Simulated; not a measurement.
# N2Nb2Cr2, a composed functional: a self-consistent calculation at fixed positions

Program: an electronic-structure code (development build), plane waves with its own PAW datasets. The cell is a slab in vacuum. It was generated, and needn't be a real material.

## Input

Lengths are in Å, energies in eV and positions fractional. Keys for the starting density, mixing and convergence are left out.

```yaml
crystal:
  lattice:
    - [2.949866, 0.0, 0.0]
    - [-0.020688, 7.426054, 0.0]
    - [0.0, 0.0, 13.354197]
  atoms:
    - { symbol: "N", position: [0.503017, 0.329484, 0.045392] }
    - { symbol: "N", position: [0.025563, 0.662674, 0.195134] }
    - { symbol: Nb, position: [0.562746, 0.669531, 0.053329] }
    - { symbol: Nb, position: [0.968677, 0.332881, 0.179013] }
    - { symbol: Cr, position: [0.466758, 0.058134, 0.05207] }
    - { symbol: Cr, position: [0.017099, 0.895916, 0.149209] }
kpoints:
  mp_grid: { grid: [6, 3, 1], shift: [0.0, 0.5, 0.0] }
magnetization:
  spin_polarized: false
scf:
  occupations: { method: fermi_dirac, width: 0.0144 }
  lower_state_search: "off"
hamiltonian:
  pseudopotentials: { kind: paw }
  xc: { exchange: { pbe: 0.74, rpbe: 0.26 }, correlation: pbe }
basis:
  ecutwfc: 420
```

## Result

- Free energy: -16628.7717 eV per cell, -2771.4619 eV per atom (its zero depends on the PAW datasets)
- Energy extrapolated to zero smearing: -16628.7671 eV per cell
- Valence electrons: 64
- k-points at the start of the run: 10
- Spin: not polarised

Electrons near each atom are the smooth valence density's integral over a sphere (radii in Å: N 1.02, Nb 1.40, Cr 1.40). The spheres may overlap, only waves up to 11 Å⁻¹ are summed, and the values aren't ionic charges.

| Atom | Electrons |
|---|---|
| N 1 | 4.63 |
| N 2 | 4.69 |
| Nb 3 | 11.25 |
| Nb 4 | 11.09 |
| Cr 5 | 13.54 |
| Cr 6 | 14.05 |

Long-wave Fourier components of the smooth valence density, as the integral over the cell of the density times exp(-iG·r), in electrons:

| h k l | d, Å | Re | Im |
|---|---|---|---|
| 0 0 1 | 13.354 | 44.6 | -36.8 |
| 0 1 0 | 7.426 | 6.45 | 3.27 |
| 0 0 2 | 6.677 | 8.40 | -41.1 |
| 0 1 1 | 6.490 | 8.83 | 0.29 |
| 0 1 -1 | 6.490 | 4.81 | 4.91 |
| 0 1 2 | 4.965 | 8.64 | -5.89 |
| 0 1 -2 | 4.965 | 2.03 | 6.90 |
| 0 0 3 | 4.451 | -9.58 | -20.4 |
| 0 1 3 | 3.818 | 2.52 | -10.7 |
| 0 1 -3 | 3.818 | -2.76 | 6.16 |
| 0 2 0 | 3.713 | -1.86 | 3.27 |
| 0 2 1 | 3.577 | 7.78 | 0.89 |
| 0 2 -1 | 3.577 | -6.72 | -4.26 |
| 0 0 4 | 3.338 | -3.68 | -3.93 |

This state isn't known to be the ground state. Spin polarisation was switched off, and a magnetic state may lie much lower.
